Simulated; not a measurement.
# Ta8Al2C6, r2SCAN: a self-consistent calculation at fixed positions

Program: an electronic-structure code (development build), plane waves with its own PAW datasets. The cell is strained, with displaced atoms. It was generated, and needn't be a real material.

## Input

Lengths are in Å, energies in eV and positions fractional. Keys for the starting density, mixing and convergence are left out.

```yaml
crystal:
  lattice:
    - [1.547751, 2.668849, -0.047577]
    - [-1.524767, 2.655579, -0.02205]
    - [-0.197759, -0.311422, 25.157125]
  atoms:
    - { symbol: Ta, position: [0.341231, 0.323534, 0.054108] }
    - { symbol: Ta, position: [0.702791, 0.656079, 0.548665] }
    - { symbol: Ta, position: [0.327396, 0.308398, 0.449949] }
    - { symbol: Ta, position: [0.664208, 0.657154, 0.946501] }
    - { symbol: Ta, position: [0.973729, 0.010421, 0.151888] }
    - { symbol: Ta, position: [0.986313, 0.043411, 0.661236] }
    - { symbol: Ta, position: [0.063326, 0.987367, 0.343568] }
    - { symbol: Ta, position: [0.01389, 0.03241, 0.83929] }
    - { symbol: Al, position: [0.288399, 0.381168, 0.246676] }
    - { symbol: Al, position: [0.629555, 0.657835, 0.748596] }
    - { symbol: C, position: [0.692187, 0.660684, 0.107025] }
    - { symbol: C, position: [0.301366, 0.368783, 0.60677] }
    - { symbol: C, position: [0.706757, 0.612922, 0.394797] }
    - { symbol: C, position: [0.381274, 0.274514, 0.89143] }
    - { symbol: C, position: [0.97774, 0.014949, 0.003626] }
    - { symbol: C, position: [0.990544, 0.062147, 0.496403] }
kpoints:
  mp_grid: { grid: [7, 7, 1], shift: [0.5, 0.0, 0.0] }
magnetization:
  spin_polarized: false
scf:
  occupations: { method: fermi_dirac }
  lower_state_search: "off"
hamiltonian:
  pseudopotentials: { kind: paw }
  xc: r2scan
basis:
  ecutwfc: 500
```

## Result

- Free energy: -82153.3785 eV per cell, -5134.5862 eV per atom (its zero depends on the PAW datasets)
- Energy extrapolated to zero smearing: -82153.2954 eV per cell
- Valence electrons: 134
- k-points at the start of the run: 25
- Spin: not polarised

Electrons near each atom are the smooth valence density's integral over a sphere (radii in Å: Ta 1.40, Al 1.40, C 1.06). The spheres may overlap, only waves up to 11 Å⁻¹ are summed, and the values aren't ionic charges.

| Atom | Electrons |
|---|---|
| Ta 1 | 11.75 |
| Ta 2 | 11.63 |
| Ta 3 | 11.88 |
| Ta 4 | 11.51 |
| Ta 5 | 11.67 |
| Ta 6 | 11.34 |
| Ta 7 | 11.41 |
| Ta 8 | 11.43 |
| Al 9 | 2.02 |
| Al 10 | 2.21 |
| C 11 | 4.30 |
| C 12 | 4.00 |
| C 13 | 4.13 |
| C 14 | 4.11 |
| C 15 | 4.12 |
| C 16 | 4.33 |

Long-wave Fourier components of the smooth valence density, as the integral over the cell of the density times exp(-iG·r), in electrons:

| h k l | d, Å | Re | Im |
|---|---|---|---|
| 0 0 1 | 25.148 | 0.09 | 0.34 |
| 0 0 2 | 12.574 | 25.6 | -0.29 |
| 0 0 3 | 8.383 | -1.69 | -3.87 |
| 0 0 4 | 6.287 | -19.4 | -0.51 |
| 0 0 5 | 5.030 | -4.17 | -0.10 |
| 0 0 6 | 4.191 | 16.2 | 0.92 |
| 0 0 7 | 3.593 | -1.10 | 3.29 |
| 0 0 8 | 3.144 | -12.9 | 0.18 |
| 0 0 9 | 2.794 | 0.52 | -3.89 |
| 1 0 0 | 2.670 | 12.2 | 0.19 |
| 1 0 -1 | 2.663 | 1.14 | 1.29 |
| 1 1 0 | 2.662 | 8.74 | -4.87 |
| 1 1 -1 | 2.654 | -1.29 | 1.43 |
| 0 1 0 | 2.651 | 10.5 | -4.99 |

This state isn't known to be the ground state.
